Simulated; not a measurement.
# SmTe, PBE: a self-consistent calculation at fixed positions

Program: an electronic-structure code (development build), plane waves with its own PAW datasets. The cell is a known structure type with other elements put in, then strained and with its atoms displaced. It was generated, and needn't be a real material.

## Input

Lengths are in Å, energies in eV and positions fractional. Keys for the starting density, mixing and convergence are left out.

```yaml
crystal:
  lattice:
    - [-0.028236, 3.120386, 3.155262]
    - [3.144451, -0.029534, 3.156559]
    - [3.151626, 3.128859, -0.036709]
  atoms:
    - { symbol: Sm, position: [0.042377, 0.956712, 0.974783] }
    - { symbol: Te, position: [0.49193, 0.497338, 0.513439] }
kpoints:
  mp_grid: { grid: [5, 5, 5], shift: [0.5, 0.0, 0.0] }
magnetization:
  spin_polarized: false
scf:
  occupations: { method: fermi_dirac }
  lower_state_search: "off"
hamiltonian:
  pseudopotentials: { kind: paw }
  xc: pbe
basis:
  ecutwfc: 420
```

## Result

- Free energy: -15222.9942 eV per cell, -7611.4971 eV per atom (its zero depends on the PAW datasets)
- Energy extrapolated to zero smearing: -15222.5734 eV per cell
- Valence electrons: 32
- k-points at the start of the run: 63
- Spin: not polarised

Electrons near each atom are the smooth valence density's integral over a sphere (radii in Å: Sm 1.40, Te 1.40). The spheres may overlap, only waves up to 11 Å⁻¹ are summed, and the values aren't ionic charges.

| Atom | Electrons |
|---|---|
| Sm 1 | 13.73 |
| Te 2 | 14.28 |

Long-wave Fourier components of the smooth valence density, as the integral over the cell of the density times exp(-iG·r), in electrons:

| h k l | d, Å | Re | Im |
|---|---|---|---|
| 0 0 1 | 3.667 | -0.83 | 2.57 |
| 0 1 0 | 3.656 | -1.12 | 2.59 |
| 1 0 0 | 3.654 | -1.09 | -3.28 |
| 1 1 1 | 3.611 | -0.87 | 1.86 |
| 1 1 0 | 3.174 | 19.0 | 0.72 |
| 0 1 1 | 3.162 | 18.1 | 3.14 |
| 1 0 1 | 3.139 | 18.8 | -1.30 |
| 1 0 -1 | 2.253 | 12.6 | -1.63 |
| 0 1 -1 | 2.245 | 13.1 | 1.40 |
| 1 -1 0 | 2.235 | 12.2 | -2.92 |
| 1 2 1 | 2.228 | 12.4 | 2.58 |
| 1 1 2 | 2.220 | 12.6 | 1.24 |
| 2 1 1 | 2.219 | 12.9 | -0.39 |
| 1 1 -1 | 1.923 | -0.78 | -1.60 |

This state isn't known to be the ground state. Spin polarisation was switched off, and a magnetic state may lie much lower.
